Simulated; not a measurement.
# GeCl6Rb2, a composed functional: a self-consistent calculation at fixed positions

Program: an electronic-structure code (development build), plane waves with its own PAW datasets. The cell is a crystal's, with a point defect. It was generated, and needn't be a real material.

## Input

Lengths are in Å, energies in eV and positions fractional. Keys for the starting density, mixing and convergence are left out.

```yaml
crystal:
  lattice:
    - [7.95311, -0.128145, -0.082104]
    - [-0.111349, 7.04179, -0.046014]
    - [-1.681829, -0.01072, 5.492071]
  atoms:
    - { symbol: Ge, position: [0.885266, 0.744713, 0.927359] }
    - { symbol: Cl, position: [0.124575, 0.25255, 0.674394] }
    - { symbol: Cl, position: [0.885406, 0.74879, 0.306653] }
    - { symbol: Cl, position: [0.32485, 0.999856, 0.203831] }
    - { symbol: Cl, position: [0.686205, 0.484728, 0.824799] }
    - { symbol: Cl, position: [0.669676, 0.001271, 0.807827] }
    - { symbol: Cl, position: [0.321671, 0.468262, 0.171772] }
    - { symbol: Rb, position: [0.715452, 0.209179, 0.345961] }
    - { symbol: Rb, position: [0.291865, 0.747164, 0.681624] }
kpoints:
  mp_grid: { grid: [1, 2, 2], shift: [0, 0, 0] }
magnetization:
  spin_polarized: false
scf:
  occupations: { method: fermi_dirac }
hamiltonian:
  pseudopotentials: { kind: paw }
  xc: { preset: r2scan0, exx: 0.257 }
basis:
  ecutwfc: 500
```

## Result

The hybrid ran on the mesh above. Its free energy and density were then corrected to a 3×3×4 mesh, by adding the change that an r2SCAN run showed between the two meshes.

- Free energy: -17366.1573 eV per cell, -1929.5730 eV per atom (its zero depends on the PAW datasets)
- Valence electrons: 74
- k-points at the start of the run: 4
- Spin: not polarised

Electrons near each atom are the smooth valence density's integral over a sphere (radii in Å: Ge 1.40, Cl 1.28, Rb 1.40). The spheres may overlap, only waves up to 11 Å⁻¹ are summed, and the values aren't ionic charges.

| Atom | Electrons |
|---|---|
| Ge 1 | 12.69 |
| Cl 2 | 6.00 |
| Cl 3 | 6.27 |
| Cl 4 | 6.04 |
| Cl 5 | 6.20 |
| Cl 6 | 6.19 |
| Cl 7 | 5.96 |
| Rb 8 | 7.45 |
| Rb 9 | 7.44 |

Long-wave Fourier components of the smooth valence density, as the integral over the cell of the density times exp(-iG·r), in electrons:

| h k l | d, Å | Re | Im |
|---|---|---|---|
| 1 0 0 | 7.577 | 4.03 | 8.16 |
| 0 1 0 | 7.039 | 1.44 | 10.9 |
| 0 0 1 | 5.474 | 8.47 | 5.57 |
| 1 0 -1 | 5.257 | 6.20 | 3.55 |
| 1 -1 0 | 5.248 | 1.83 | -8.22 |
| 1 1 0 | 5.070 | -4.75 | 10.5 |
| 0 1 -1 | 4.350 | 3.72 | 12.5 |
| 0 1 1 | 4.293 | -8.52 | 8.90 |
| 1 -1 -1 | 4.234 | 14.7 | -10.3 |
| 1 1 -1 | 4.190 | -15.2 | 8.72 |
| 1 0 1 | 3.910 | -0.92 | 9.33 |
| 2 0 0 | 3.789 | -18.5 | 11.0 |
| 2 0 -1 | 3.680 | -10.7 | 10.1 |
| 0 2 0 | 3.519 | -11.3 | -0.81 |

This state isn't known to be the ground state.
